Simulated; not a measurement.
# BaAs4O6K, r2SCAN: a self-consistent calculation at fixed positions

Program: an electronic-structure code (development build), plane waves with its own PAW datasets. The cell is a known structure type with other elements put in, then strained and with its atoms displaced. It was generated, and needn't be a real material.

## Input

Lengths are in Å, energies in eV and positions fractional. Keys for the starting density, mixing and convergence are left out.

```yaml
crystal:
  lattice:
    - [2.696541, 4.668023, -0.004383]
    - [-2.682739, 4.660054, 0.002295]
    - [-0.011594, -0.002093, 9.289826]
  atoms:
    - { symbol: Ba, position: [0.994317, 0.985001, 0.993312] }
    - { symbol: As, position: [0.336321, 0.32796, 0.213922] }
    - { symbol: As, position: [0.65903, 0.667435, 0.212643] }
    - { symbol: As, position: [0.329836, 0.332318, 0.787058] }
    - { symbol: As, position: [0.6748, 0.660202, 0.781849] }
    - { symbol: O, position: [0.493132, 0.512676, 0.321101] }
    - { symbol: O, position: [0.494812, 0.99999, 0.326001] }
    - { symbol: O, position: [0.996836, 0.498291, 0.317607] }
    - { symbol: O, position: [0.006733, 0.501831, 0.676925] }
    - { symbol: O, position: [0.504887, 0.000533, 0.674178] }
    - { symbol: O, position: [0.499459, 0.499, 0.676724] }
    - { symbol: K, position: [0.005887, 0.99347, 0.503833] }
kpoints:
  mp_grid: { grid: [4, 4, 2], shift: [0.5, 0.0, 0.0] }
magnetization:
  spin_polarized: false
scf:
  occupations: { method: cold, width: 0.0432 }
  lower_state_search: "off"
hamiltonian:
  pseudopotentials: { kind: paw }
  xc: r2scan
basis:
  ecutwfc: 500
```

## Result

- Free energy: -30374.0390 eV per cell, -2531.1699 eV per atom (its zero depends on the PAW datasets)
- Energy extrapolated to zero smearing: -30374.0379 eV per cell
- Valence electrons: 115
- k-points at the start of the run: 16
- Spin: not polarised

Electrons near each atom are the smooth valence density's integral over a sphere (radii in Å: Ba 1.40, As 1.40, O 0.95, K 1.40). The spheres may overlap, only waves up to 11 Å⁻¹ are summed, and the values aren't ionic charges.

| Atom | Electrons |
|---|---|
| Ba 1 | 7.35 |
| As 2 | 14.74 |
| As 3 | 14.86 |
| As 4 | 14.80 |
| As 5 | 14.81 |
| O 6 | 5.75 |
| O 7 | 5.73 |
| O 8 | 5.73 |
| O 9 | 5.77 |
| O 10 | 5.72 |
| O 11 | 5.73 |
| K 12 | 7.77 |

Long-wave Fourier components of the smooth valence density, as its integral over the cell times exp(-iG·r), in electrons:

| h k l | d, Å | Re | Im |
|---|---|---|---|
| 0 0 1 | 9.290 | -2.56 | 0.53 |
| 1 0 0 | 4.666 | -22.6 | -0.45 |
| 1 1 0 | 4.664 | -22.8 | 0.30 |
| 0 1 0 | 4.654 | -22.6 | 0.71 |
| 0 0 2 | 4.645 | -50.3 | -0.74 |
| 1 0 -1 | 4.173 | -0.93 | -1.32 |
| 1 1 -1 | 4.169 | -0.74 | 1.05 |
| 1 1 1 | 4.168 | -2.90 | 0.51 |
| 1 0 1 | 4.166 | -2.12 | 1.99 |
| 0 1 1 | 4.164 | -1.88 | -0.57 |
| 0 1 -1 | 4.158 | -2.52 | 0.00 |
| 1 0 -2 | 3.296 | 32.6 | -0.84 |
| 1 1 -2 | 3.292 | 33.8 | 0.92 |
| 0 1 2 | 3.291 | 34.8 | 0.90 |

This state isn't known to be the ground state.
